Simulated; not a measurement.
# Bi3Ir2, a composed functional: a self-consistent calculation at fixed positions

Program: an electronic-structure code (development build), plane waves with its own PAW datasets. The cell is a known structure type with other elements put in, at an estimated volume. It was generated, and needn't be a real material.

## Input

Lengths are in Å, energies in eV and positions fractional. Keys for the starting density, mixing and convergence are left out.

```yaml
crystal:
  lattice:
    - [-2.165315, 3.589984, 4.485571]
    - [4.330629, 0.0, 0.0]
    - [2.165315, 3.589984, -4.485571]
  atoms:
    - { symbol: Bi, position: [0.0, 0.0, 0.0] }
    - { symbol: Bi, position: [0.7032, 0.5, 0.7032] }
    - { symbol: Bi, position: [0.2968, 0.5, 0.2968] }
    - { symbol: Ir, position: [0.7245, 0.2245, 0.2755] }
    - { symbol: Ir, position: [0.2755, 0.7755, 0.7245] }
kpoints:
  mp_grid: { grid: [2, 3, 2], shift: [0, 0, 0] }
magnetization:
  spin_polarized: false
scf:
  occupations: { method: fermi_dirac, width: 0.0348 }
hamiltonian:
  pseudopotentials: { kind: paw }
  xc:
    exchange: pbe
    correlation: pbe
    exx: { coeff: 0.378, omega: 0.278 }
basis:
  ecutwfc: 420
```

## Result

The hybrid ran on the mesh above. Its free energy and density were then corrected to a 3×5×3 mesh, by adding the change that a PBE run showed between the two meshes.

- Free energy: -61075.2204 eV per cell, -12215.0441 eV per atom (its zero depends on the PAW datasets)
- Valence electrons: 79
- k-points at the start of the run: 6
- Spin: not polarised

Electrons near each atom are the smooth valence density's integral over a sphere (radii in Å: Bi 1.40, Ir 1.40). The spheres may overlap, only waves up to 11 Å⁻¹ are summed, and the values aren't ionic charges.

| Atom | Electrons |
|---|---|
| Bi 1 | 12.75 |
| Bi 2 | 12.73 |
| Bi 3 | 12.73 |
| Ir 4 | 15.59 |
| Ir 5 | 15.59 |

Long-wave Fourier components of the smooth valence density, as its integral over the cell times exp(-iG·r), in electrons:

| h k l | d, Å | Re | Im |
|---|---|---|---|
| 0 0 1 | 5.606 | 0.46 | 0.00 |
| 1 0 0 | 5.606 | 0.46 | 0.00 |
| 1 0 -1 | 4.486 | 7.16 | 0.00 |
| 1 -1 -1 | 3.900 | -6.01 | 0.00 |
| 0 1 0 | 3.900 | -5.95 | 0.00 |
| 0 1 1 | 3.708 | -8.77 | 0.00 |
| 1 -1 0 | 3.708 | -8.77 | 0.00 |
| 1 0 1 | 3.590 | 17.0 | 0.00 |
| 1 -1 -2 | 2.858 | 29.7 | 0.00 |
| 0 1 -1 | 2.858 | 29.8 | 0.00 |
| 1 1 0 | 2.858 | 29.8 | 0.00 |
| 2 -1 -1 | 2.858 | 29.7 | 0.00 |
| 0 0 2 | 2.803 | -22.4 | 0.00 |
| 2 0 0 | 2.803 | -22.4 | 0.00 |

This state isn't known to be the ground state.
